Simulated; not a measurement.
# CrErCl6, LDA with spin-orbit coupling: a self-consistent calculation at fixed positions

Program: an electronic-structure code (development build), plane waves with its own PAW datasets. The cell is a known structure type with other elements put in, at an estimated volume. It was generated, and needn't be a real material.

## Input

Lengths are in Å, energies in eV and positions fractional. Keys for the starting density, mixing and convergence are left out.

```yaml
crystal:
  lattice:
    - [3.311805, 5.736212, 0.0]
    - [-3.311805, 5.736212, 0.0]
    - [0.0, -3.824142, 5.856073]
  atoms:
    - { symbol: Cr, position: [0.0, 0.0, 0.0] }
    - { symbol: Er, position: [0.5, 0.5, 0.5] }
    - { symbol: Cl, position: [0.22, 0.63, 0.775] }
    - { symbol: Cl, position: [0.925, 0.22, 0.775] }
    - { symbol: Cl, position: [0.63, 0.925, 0.775] }
    - { symbol: Cl, position: [0.78, 0.37, 0.225] }
    - { symbol: Cl, position: [0.075, 0.78, 0.225] }
    - { symbol: Cl, position: [0.37, 0.075, 0.225] }
kpoints:
  mp_grid: { grid: [4, 4, 3], shift: [0.5, 0.5, 0.5] }
magnetization:
  noncollinear: true
  spin_orbit: true
scf:
  occupations: { method: fermi_dirac }
hamiltonian:
  pseudopotentials: { kind: paw_fr }
  xc: lda
basis:
  ecutwfc: 420
```

## Result

- Free energy: -21473.3039 eV per cell, -2684.1630 eV per atom (its zero depends on the PAW datasets)
- Energy extrapolated to zero smearing: -21472.9020 eV per cell
- Valence electrons: 78
- k-points at the start of the run: 24
- Spin: spinor wavefunctions, with every site's spin moment under 0.01 μB

Electrons near each atom are the smooth valence density's integral over a sphere (radii in Å: Cr 1.40, Er 1.40, Cl 1.28). The spheres may overlap, only waves up to 11 Å⁻¹ are summed, and the values aren't ionic charges.

| Atom | Electrons |
|---|---|
| Cr 1 | 13.34 |
| Er 2 | 19.75 |
| Cl 3 | 6.15 |
| Cl 4 | 6.15 |
| Cl 5 | 6.15 |
| Cl 6 | 6.15 |
| Cl 7 | 6.15 |
| Cl 8 | 6.15 |

Long-wave Fourier components of the smooth valence density, as its integral over the cell times exp(-iG·r), in electrons:

| h k l | d, Å | Re | Im |
|---|---|---|---|
| 0 0 1 | 5.856 | -1.27 | 0.00 |
| 1 0 0 | 5.453 | -2.17 | 0.00 |
| 0 1 0 | 5.453 | -2.17 | 0.00 |
| 1 1 -1 | 5.453 | -2.17 | 0.00 |
| 1 0 -1 | 4.803 | 32.1 | 0.00 |
| 1 1 0 | 4.803 | 32.1 | 0.00 |
| 0 1 -1 | 4.803 | 32.1 | 0.00 |
| 1 0 1 | 3.487 | 24.5 | 0.00 |
| 0 1 1 | 3.487 | 24.5 | 0.00 |
| 1 1 -2 | 3.487 | 24.5 | 0.00 |
| 1 -1 0 | 3.312 | 14.1 | 0.00 |
| 2 1 -1 | 3.312 | 14.1 | 0.00 |
| 1 2 -1 | 3.312 | 14.1 | 0.00 |
| 1 1 1 | 2.996 | -7.49 | 0.00 |

A later search on this cell and these settings reached a lower state, so the state above isn't the ground state. An open f shell has many self-consistent states, and a run often ends in a higher one.
